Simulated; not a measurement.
# Sr2H2I2, CAM-B3LYP: a self-consistent calculation at fixed positions

Program: an electronic-structure code (development build), plane waves with its own PAW datasets. The cell is strained, with displaced atoms. It was generated, and needn't be a real material.

## Input

Lengths are in Å, energies in eV and positions fractional. Keys for the starting density, mixing and convergence are left out.

```yaml
crystal:
  lattice:
    - [4.509671, 0.001508, -0.117283]
    - [0.001508, 4.546914, 0.010128]
    - [-0.226731, 0.01958, 8.556981]
  atoms:
    - { symbol: Sr, position: [0.991085, 0.467718, 0.201448] }
    - { symbol: Sr, position: [0.498837, 0.990827, 0.82136] }
    - { symbol: H, position: [0.014454, 0.047321, 0.007573] }
    - { symbol: H, position: [0.496734, 0.504409, 0.994612] }
    - { symbol: I, position: [0.014503, 0.501988, 0.697931] }
    - { symbol: I, position: [0.514707, 0.018934, 0.308986] }
kpoints:
  mp_grid: { grid: [3, 3, 1], shift: [0, 0, 0] }
magnetization:
  spin_polarized: false
scf:
  occupations: { method: fermi_dirac }
hamiltonian:
  pseudopotentials: { kind: paw }
  xc: cam_b3lyp
basis:
  ecutwfc: 420
```

## Result

The hybrid ran on the mesh above. Its free energy and density were then corrected to a 4×4×2 mesh, by adding the change that a BLYP run showed between the two meshes.

- Free energy: -22230.4654 eV per cell, -3705.0776 eV per atom (its zero depends on the PAW datasets)
- Valence electrons: 56
- k-points at the start of the run: 5
- Spin: not polarised

Electrons near each atom are the smooth valence density's integral over a sphere (radii in Å: Sr 1.40, H 0.66, I 1.40). The spheres may overlap, only waves up to 11 Å⁻¹ are summed, and the values aren't ionic charges.

| Atom | Electrons |
|---|---|
| Sr 1 | 7.93 |
| Sr 2 | 7.92 |
| H 3 | 0.63 |
| H 4 | 0.62 |
| I 5 | 15.20 |
| I 6 | 15.22 |

Long-wave Fourier components of the smooth valence density, as its integral over the cell times exp(-iG·r), in electrons:

| h k l | d, Å | Re | Im |
|---|---|---|---|
| 0 0 1 | 8.548 | -2.27 | -0.22 |
| 0 1 0 | 4.547 | -0.02 | -2.67 |
| 1 0 0 | 4.505 | -0.01 | 0.24 |
| 0 0 2 | 4.274 | -26.9 | 2.14 |
| 1 0 -1 | 4.074 | -2.88 | -12.3 |
| 0 1 1 | 4.022 | -2.74 | -12.5 |
| 0 1 -1 | 4.007 | 3.38 | 12.5 |
| 1 0 1 | 3.902 | 2.20 | 12.0 |
| 1 1 0 | 3.202 | -29.1 | 1.43 |
| 1 -1 0 | 3.199 | -29.4 | 1.75 |
| 1 0 -2 | 3.185 | -0.46 | 20.3 |
| 0 1 2 | 3.121 | 1.60 | 21.0 |
| 0 1 -2 | 3.107 | 1.33 | -18.5 |
| 1 -1 -1 | 3.037 | 5.83 | 0.30 |

This state isn't known to be the ground state.
